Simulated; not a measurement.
# Tl3SnB, PBE0: a self-consistent calculation at fixed positions

Program: an electronic-structure code (development build), plane waves with its own PAW datasets. The cell is a known structure type with other elements put in, at an estimated volume. It was generated, and needn't be a real material.

## Input

Lengths are in Å, energies in eV and positions fractional. Keys for the starting density, mixing and convergence are left out.

```yaml
crystal:
  lattice:
    - [5.024226, 0.0, 0.0]
    - [0.0, 5.024226, 0.0]
    - [0.0, 0.0, 5.024226]
  atoms:
    - { symbol: Tl, position: [0.0, 0.5, 0.5] }
    - { symbol: Tl, position: [0.5, 0.0, 0.5] }
    - { symbol: Tl, position: [0.5, 0.5, 0.0] }
    - { symbol: Sn, position: [0.0, 0.0, 0.0] }
    - { symbol: B, position: [0.5, 0.5, 0.5] }
kpoints:
  mp_grid: { grid: [2, 2, 2], shift: [0, 0, 0] }
magnetization:
  spin_polarized: false
scf:
  occupations: { method: fermi_dirac }
hamiltonian:
  pseudopotentials: { kind: paw }
  xc: pbe0
basis:
  ecutwfc: 420
```

## Result

The hybrid ran on the mesh above. Its free energy and density were then corrected to a 4×4×4 mesh, by adding the change that a PBE run showed between the two meshes.

- Free energy: -40514.3637 eV per cell, -8102.8727 eV per atom (its zero depends on the PAW datasets)
- Valence electrons: 56
- k-points at the start of the run: 4
- Spin: not polarised

Electrons near each atom are the smooth valence density's integral over a sphere (radii in Å: Tl 1.40, Sn 1.40, B 1.15). The spheres may overlap, only waves up to 11 Å⁻¹ are summed, and the values aren't ionic charges.

| Atom | Electrons |
|---|---|
| Tl 1 | 11.29 |
| Tl 2 | 11.29 |
| Tl 3 | 11.29 |
| Sn 4 | 11.99 |
| B 5 | 2.46 |

Long-wave Fourier components of the smooth valence density, as its integral over the cell times exp(-iG·r), in electrons:

| h k l | d, Å | Re | Im |
|---|---|---|---|
| 0 0 1 | 5.024 | -1.28 | 0.00 |
| 0 1 0 | 5.024 | -1.28 | 0.00 |
| 1 0 0 | 5.024 | -1.28 | 0.00 |
| 0 1 1 | 3.553 | 2.82 | 0.00 |
| 0 1 -1 | 3.553 | 2.82 | 0.00 |
| 1 0 1 | 3.553 | 2.82 | 0.00 |
| 1 0 -1 | 3.553 | 2.82 | 0.00 |
| 1 1 0 | 3.553 | 2.82 | 0.00 |
| 1 -1 0 | 3.553 | 2.82 | 0.00 |
| 1 1 1 | 2.901 | 26.6 | 0.00 |
| 1 1 -1 | 2.901 | 26.6 | 0.00 |
| 1 -1 1 | 2.901 | 26.6 | 0.00 |
| 1 -1 -1 | 2.901 | 26.6 | 0.00 |
| 0 0 2 | 2.512 | 24.4 | 0.00 |

This state isn't known to be the ground state.
